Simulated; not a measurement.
# Mo6Os2, RPBE with spin-orbit coupling: a self-consistent calculation at fixed positions

Program: an electronic-structure code (development build), plane waves with its own PAW datasets. The cell matches entry 1522994 of the Crystallography Open Database, at 1.003 times its volume per atom.

## Input

Lengths are in Å, energies in eV and positions fractional. Keys for the starting density, mixing and convergence are left out.

```yaml
crystal:
  lattice:
    - [4.974207, 0.0, 0.0]
    - [0.0, 4.974207, 0.0]
    - [0.0, 0.0, 4.974207]
  atoms:
    - { symbol: Mo, position: [0.25, 0.0, 0.5] }
    - { symbol: Mo, position: [0.5, 0.75, 0.0] }
    - { symbol: Mo, position: [0.75, 0.0, 0.5] }
    - { symbol: Mo, position: [0.5, 0.25, 0.0] }
    - { symbol: Mo, position: [0.0, 0.5, 0.75] }
    - { symbol: Mo, position: [0.0, 0.5, 0.25] }
    - { symbol: Os, position: [0.0, 0.0, 0.0] }
    - { symbol: Os, position: [0.5, 0.5, 0.5] }
kpoints:
  mp_grid: { grid: [4, 4, 4], shift: [0.0, 0.0, 0.0] }
magnetization:
  noncollinear: true
  spin_orbit: true
scf:
  occupations: { method: fermi_dirac, width: 0.0421 }
hamiltonian:
  pseudopotentials: { kind: paw_fr }
  xc: rpbe
basis:
  ecutwfc: 420
```

## Result

- Free energy: -52638.8140 eV per cell, -6579.8518 eV per atom (its zero depends on the PAW datasets)
- Energy extrapolated to zero smearing: -52638.7839 eV per cell
- Valence electrons: 116
- k-points at the start of the run: 10
- Spin: spinor wavefunctions, with every site's spin moment under 0.01 μB

Electrons near each atom are the smooth valence density's integral over a sphere (radii in Å: Mo 1.40, Os 1.40). The spheres may overlap, only waves up to 11 Å⁻¹ are summed, and the values aren't ionic charges.

| Atom | Electrons |
|---|---|
| Mo 1 | 12.92 |
| Mo 2 | 12.92 |
| Mo 3 | 12.92 |
| Mo 4 | 12.92 |
| Mo 5 | 12.92 |
| Mo 6 | 12.92 |
| Os 7 | 15.03 |
| Os 8 | 15.03 |

Long-wave Fourier components of the smooth valence density, as its integral over the cell times exp(-iG·r), in electrons:

| h k l | d, Å | Re | Im |
|---|---|---|---|
| 0 1 1 | 3.517 | 3.05 | 0.00 |
| 0 1 -1 | 3.517 | 3.05 | 0.00 |
| 1 0 1 | 3.517 | 3.05 | 0.00 |
| 1 0 -1 | 3.517 | 3.05 | 0.00 |
| 1 1 0 | 3.517 | 3.05 | 0.00 |
| 1 -1 0 | 3.517 | 3.05 | 0.00 |
| 0 0 2 | 2.487 | 26.9 | 0.00 |
| 0 2 0 | 2.487 | 26.9 | 0.00 |
| 2 0 0 | 2.487 | 26.9 | 0.00 |
| 0 1 2 | 2.224 | 20.7 | 0.00 |
| 0 1 -2 | 2.224 | 20.7 | 0.00 |
| 0 2 1 | 2.224 | -20.7 | 0.00 |
| 0 2 -1 | 2.224 | -20.7 | 0.00 |
| 1 0 2 | 2.224 | -20.7 | 0.00 |

This state isn't known to be the ground state.
